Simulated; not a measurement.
# ThB6, PBEsol: a self-consistent calculation at fixed positions

Program: an electronic-structure code (development build), plane waves with its own PAW datasets. The cell matches entry 1009032 of the Crystallography Open Database, at 1.030 times its volume per atom.

## Input

Lengths are in Å, energies in eV and positions fractional. Keys for the starting density, mixing and convergence are left out.

```yaml
crystal:
  lattice:
    - [4.153376, 0.0, 0.0]
    - [0.0, 4.153376, 0.0]
    - [0.0, 0.0, 4.153376]
  atoms:
    - { symbol: Th, position: [0.5, 0.5, 0.5] }
    - { symbol: B, position: [0.293, 0.0, 0.0] }
    - { symbol: B, position: [0.0, 0.293, 0.0] }
    - { symbol: B, position: [0.707, 0.0, 0.0] }
    - { symbol: B, position: [0.0, 0.707, 0.0] }
    - { symbol: B, position: [0.0, 0.0, 0.293] }
    - { symbol: B, position: [0.0, 0.0, 0.707] }
kpoints:
  mp_grid: { grid: [4, 4, 4], shift: [0.0, 0.0, 0.0] }
magnetization:
  spin_polarized: false
scf:
  occupations: { method: fermi_dirac }
  lower_state_search: "off"
hamiltonian:
  pseudopotentials: { kind: paw }
  xc: pbesol
basis:
  ecutwfc: 420
```

## Result

- Free energy: -13975.3015 eV per cell, -1996.4716 eV per atom (its zero depends on the PAW datasets)
- Energy extrapolated to zero smearing: -13975.2793 eV per cell
- Valence electrons: 30
- k-points at the start of the run: 10
- Spin: not polarised

Electrons near each atom are the smooth valence density's integral over a sphere (radii in Å: Th 1.40, B 1.15). The spheres may overlap, only waves up to 11 Å⁻¹ are summed, and the values aren't ionic charges.

| Atom | Electrons |
|---|---|
| Th 1 | 8.50 |
| B 2 | 3.65 |
| B 3 | 3.65 |
| B 4 | 3.65 |
| B 5 | 3.65 |
| B 6 | 3.65 |
| B 7 | 3.65 |

Long-wave Fourier components of the smooth valence density, as its integral over the cell times exp(-iG·r), in electrons:

| h k l | d, Å | Re | Im |
|---|---|---|---|
| 0 0 1 | 4.153 | 0.69 | 0.00 |
| 0 1 0 | 4.153 | 0.69 | 0.00 |
| 1 0 0 | 4.153 | 0.69 | 0.00 |
| 0 1 1 | 2.937 | 4.90 | 0.00 |
| 0 1 -1 | 2.937 | 4.90 | 0.00 |
| 1 0 1 | 2.937 | 4.90 | 0.00 |
| 1 0 -1 | 2.937 | 4.90 | 0.00 |
| 1 1 0 | 2.937 | 4.90 | 0.00 |
| 1 -1 0 | 2.937 | 4.90 | 0.00 |
| 1 1 1 | 2.398 | -3.66 | 0.00 |
| 1 1 -1 | 2.398 | -3.66 | 0.00 |
| 1 -1 1 | 2.398 | -3.66 | 0.00 |
| 1 -1 -1 | 2.398 | -3.66 | 0.00 |
| 0 0 2 | 2.077 | 2.74 | 0.00 |

This state isn't known to be the ground state.
